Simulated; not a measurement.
# Ca4Pd4I2, PBE: a self-consistent calculation at fixed positions

Program: an electronic-structure code (development build), plane waves with its own PAW datasets. The cell is a known structure type with other elements put in, then strained and with its atoms displaced. It was generated, and needn't be a real material.

## Input

Lengths are in Å, energies in eV and positions fractional. Keys for the starting density, mixing and convergence are left out.

```yaml
crystal:
  lattice:
    - [8.25735, 0.092031, -0.036878]
    - [0.092031, 7.884062, -0.121033]
    - [-0.017551, -0.057602, 3.828689]
  atoms:
    - { symbol: Ca, position: [0.176483, 0.677574, 0.410692] }
    - { symbol: Ca, position: [0.333727, 0.17877, 0.572618] }
    - { symbol: Ca, position: [0.819586, 0.327077, 0.44549] }
    - { symbol: Ca, position: [0.694683, 0.83704, 0.511198] }
    - { symbol: Pd, position: [0.598858, 0.097436, 0.032277] }
    - { symbol: Pd, position: [0.887453, 0.630414, 0.937348] }
    - { symbol: Pd, position: [0.395766, 0.874171, 0.980138] }
    - { symbol: Pd, position: [0.14123, 0.346686, 0.948582] }
    - { symbol: I, position: [0.024695, 0.98553, 0.148391] }
    - { symbol: I, position: [0.518159, 0.507623, 0.988467] }
kpoints:
  mp_grid: { grid: [2, 3, 5], shift: [0.0, 0.5, 0.0] }
magnetization:
  spin_polarized: false
scf:
  occupations: { method: fermi_dirac }
  lower_state_search: "off"
hamiltonian:
  pseudopotentials: { kind: paw }
  xc: pbe
basis:
  ecutwfc: 420
```

## Result

- Free energy: -50190.6446 eV per cell, -5019.0645 eV per atom (its zero depends on the PAW datasets)
- Energy extrapolated to zero smearing: -50190.5872 eV per cell
- Valence electrons: 146
- k-points at the start of the run: 16
- Spin: not polarised

Electrons near each atom are the smooth valence density's integral over a sphere (radii in Å: Ca 1.40, Pd 1.40, I 1.40). The spheres may overlap, only waves up to 11 Å⁻¹ are summed, and the values aren't ionic charges.

| Atom | Electrons |
|---|---|
| Ca 1 | 8.46 |
| Ca 2 | 8.61 |
| Ca 3 | 8.39 |
| Ca 4 | 8.50 |
| Pd 5 | 17.34 |
| Pd 6 | 17.21 |
| Pd 7 | 17.31 |
| Pd 8 | 17.23 |
| I 9 | 15.11 |
| I 10 | 15.07 |

Long-wave Fourier components of the smooth valence density, as its integral over the cell times exp(-iG·r), in electrons:

| h k l | d, Å | Re | Im |
|---|---|---|---|
| 1 0 0 | 8.255 | -3.50 | -2.47 |
| 0 1 0 | 7.880 | 4.92 | 2.63 |
| 1 1 0 | 5.766 | -16.7 | -1.19 |
| 1 -1 0 | 5.637 | -6.26 | -3.59 |
| 2 0 0 | 4.128 | 14.4 | -4.96 |
| 0 2 0 | 3.940 | 7.82 | 2.01 |
| 0 0 1 | 3.827 | 47.4 | -2.61 |
| 2 1 0 | 3.691 | -13.4 | 0.64 |
| 2 -1 0 | 3.623 | 24.1 | -7.58 |
| 1 2 0 | 3.587 | 7.43 | 7.37 |
| 1 -2 0 | 3.525 | -22.4 | 5.03 |
| 0 1 -1 | 3.484 | -2.11 | 14.7 |
| 1 0 -1 | 3.484 | -10.0 | 2.95 |
| 1 0 1 | 3.461 | -6.23 | -10.0 |

This state isn't known to be the ground state.
